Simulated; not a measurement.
# La6Sb4N4, r2SCAN: a self-consistent calculation at fixed positions

Program: an electronic-structure code (development build), plane waves with its own PAW datasets. The cell is a known structure type with other elements put in, then strained and with its atoms displaced. It was generated, and needn't be a real material.

## Input

Lengths are in Å, energies in eV and positions fractional. Keys for the starting density, mixing and convergence are left out.

```yaml
crystal:
  lattice:
    - [9.55368, 0.395261, -0.526655]
    - [0.169929, 4.142415, 0.130537]
    - [-4.412266, 0.138795, 9.648446]
  atoms:
    - { symbol: La, position: [0.311231, 0.257327, 0.942209] }
    - { symbol: La, position: [0.682448, 0.756265, 0.05763] }
    - { symbol: La, position: [0.515642, 0.256102, 0.668811] }
    - { symbol: La, position: [0.475249, 0.751281, 0.32571] }
    - { symbol: La, position: [0.116329, 0.243097, 0.354152] }
    - { symbol: La, position: [0.883598, 0.738063, 0.645499] }
    - { symbol: Sb, position: [0.75967, 0.264898, 0.345304] }
    - { symbol: Sb, position: [0.247911, 0.75172, 0.644652] }
    - { symbol: Sb, position: [0.915783, 0.259174, 0.940816] }
    - { symbol: Sb, position: [0.078942, 0.755799, 0.054097] }
    - { symbol: "N", position: [0.682591, 0.241466, 0.515555] }
    - { symbol: "N", position: [0.322589, 0.750998, 0.48592] }
    - { symbol: "N", position: [0.573301, 0.261927, 0.178637] }
    - { symbol: "N", position: [0.42657, 0.764812, 0.824407] }
kpoints:
  mp_grid: { grid: [2, 5, 2], shift: [0.0, 0.0, 0.5] }
magnetization:
  spin_polarized: false
scf:
  occupations: { method: fermi_dirac, width: 0.0824 }
  lower_state_search: "off"
hamiltonian:
  pseudopotentials: { kind: paw }
  xc: r2scan
basis:
  ecutwfc: 500
```

## Result

- Free energy: -65132.4533 eV per cell, -4652.3181 eV per atom (its zero depends on the PAW datasets)
- Energy extrapolated to zero smearing: -65132.3471 eV per cell
- Valence electrons: 146
- k-points at the start of the run: 10
- Spin: not polarised

Electrons near each atom are the smooth valence density's integral over a sphere (radii in Å: La 1.40, Sb 1.40, N 1.02). The spheres may overlap, only waves up to 11 Å⁻¹ are summed, and the values aren't ionic charges.

| Atom | Electrons |
|---|---|
| La 1 | 8.14 |
| La 2 | 8.16 |
| La 3 | 8.16 |
| La 4 | 8.13 |
| La 5 | 8.16 |
| La 6 | 8.13 |
| Sb 7 | 13.58 |
| Sb 8 | 13.59 |
| Sb 9 | 13.39 |
| Sb 10 | 13.39 |
| N 11 | 4.67 |
| N 12 | 4.75 |
| N 13 | 4.92 |
| N 14 | 4.88 |

Long-wave Fourier components of the smooth valence density, as its integral over the cell times exp(-iG·r), in electrons:

| h k l | d, Å | Re | Im |
|---|---|---|---|
| 0 0 1 | 9.374 | 1.55 | -0.27 |
| 1 0 -1 | 8.576 | 1.02 | 1.03 |
| 1 0 0 | 8.436 | 0.35 | -0.24 |
| 1 0 -2 | 5.278 | 24.1 | -2.60 |
| 1 0 1 | 5.180 | 28.1 | 0.78 |
| 2 0 -1 | 4.772 | 39.7 | -1.30 |
| 0 0 2 | 4.687 | 13.2 | -0.13 |
| 2 0 -2 | 4.288 | 11.1 | -0.92 |
| 2 0 0 | 4.218 | -6.23 | 2.00 |
| 0 1 0 | 4.124 | -1.30 | 0.02 |
| 0 1 1 | 3.877 | -11.0 | 0.09 |
| 1 1 0 | 3.867 | 25.8 | -2.38 |
| 1 1 -1 | 3.778 | -7.50 | 2.02 |
| 0 1 -1 | 3.681 | 11.2 | -0.44 |

This state isn't known to be the ground state.
